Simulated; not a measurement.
# O6Ba2MoCo, PBE +U: a self-consistent calculation at fixed positions

Program: an electronic-structure code (development build), plane waves with its own PAW datasets. The cell is strained, with displaced atoms. It was generated, and needn't be a real material.

## Input

Lengths are in Å, energies in eV and positions fractional. Keys for the starting density, mixing and convergence are left out.

```yaml
crystal:
  lattice:
    - [-0.003116, 4.070127, 4.08551]
    - [4.027579, 0.023106, 4.059288]
    - [4.075558, 4.091884, -0.024873]
  atoms:
    - { symbol: O, position: [0.747545, 0.263528, 0.258826] }
    - { symbol: O, position: [0.281762, 0.734947, 0.237225] }
    - { symbol: O, position: [0.242561, 0.768463, 0.724996] }
    - { symbol: O, position: [0.743753, 0.257957, 0.729859] }
    - { symbol: O, position: [0.280878, 0.25565, 0.738767] }
    - { symbol: O, position: [0.747099, 0.720294, 0.262532] }
    - { symbol: Ba, position: [0.258349, 0.23973, 0.232127] }
    - { symbol: Ba, position: [0.750127, 0.758262, 0.742382] }
    - { symbol: Mo, position: [0.501188, 0.51869, 0.471224], spin: 2.0 }
    - { symbol: Co, position: [0.021317, 0.004192, 0.991473], spin: -3.0 }
kpoints:
  mp_grid: { grid: [4, 4, 4], shift: [0.5, 0.5, 0.0] }
magnetization:
  spin_polarized: true
scf:
  occupations: { method: fermi_dirac }
hamiltonian:
  pseudopotentials: { kind: paw }
  xc: pbe
  hubbard:
    projectors: all-electron-ortho-atomic
    sites:
      - { species: Co, l: d, u: 3.21, j: 0.45 }
      - { species: Mo, l: d, u: 3.18, j: 0.49 }
    double_counting: amf
basis:
  ecutwfc: 420
```

## Result

- Free energy: -25394.1114 eV per cell, -2539.4111 eV per atom (its zero depends on the PAW datasets)
- Energy extrapolated to zero smearing: -25394.1113 eV per cell
- Valence electrons: 87
- k-points at the start of the run: 32
- Spin: collinear
- Total spin moment of the cell: about -1.0 μB

Electrons near each atom are the smooth valence density's integral over a sphere (radii in Å: O 0.95, Ba 1.40, Mo 1.40, Co 1.39). The spheres may overlap, only waves up to 11 Å⁻¹ are summed, and the values aren't ionic charges. The spin moments are the program's own, from other spheres that don't overlap.

| Atom | Electrons | Spin moment, μB |
|---|---|---|
| O 1 | 5.72 | 0.00 |
| O 2 | 5.76 | -0.02 |
| O 3 | 5.67 | 0.00 |
| O 4 | 5.65 | -0.02 |
| O 5 | 5.69 | -0.03 |
| O 6 | 5.74 | -0.02 |
| Ba 7 | 7.41 | 0.00 |
| Ba 8 | 7.41 | 0.00 |
| Mo 9 | 13.73 | -0.02 |
| Co 10 | 16.38 | -0.83 |

Long-wave Fourier components of the smooth valence density, as its integral over the cell times exp(-iG·r), in electrons:

| h k l | d, Å | Re | Im |
|---|---|---|---|
| 0 0 1 | 4.735 | 2.52 | -0.98 |
| 1 0 0 | 4.701 | 1.51 | -1.64 |
| 1 1 1 | 4.697 | -0.11 | -2.10 |
| 0 1 0 | 4.661 | 3.20 | 0.60 |
| 1 1 0 | 4.085 | 23.3 | -4.43 |
| 1 0 1 | 4.069 | 23.1 | -0.40 |
| 0 1 1 | 4.053 | 23.3 | 2.63 |
| 1 0 -1 | 2.895 | 16.7 | -5.04 |
| 1 1 2 | 2.888 | 16.9 | 0.18 |
| 2 1 1 | 2.883 | 17.0 | -1.06 |
| 0 1 -1 | 2.882 | 16.6 | -4.86 |
| 1 2 1 | 2.859 | 16.9 | -0.52 |
| 1 -1 0 | 2.856 | 16.8 | -2.43 |
| 1 1 -1 | 2.471 | 6.84 | -0.45 |

This state isn't known to be the ground state.
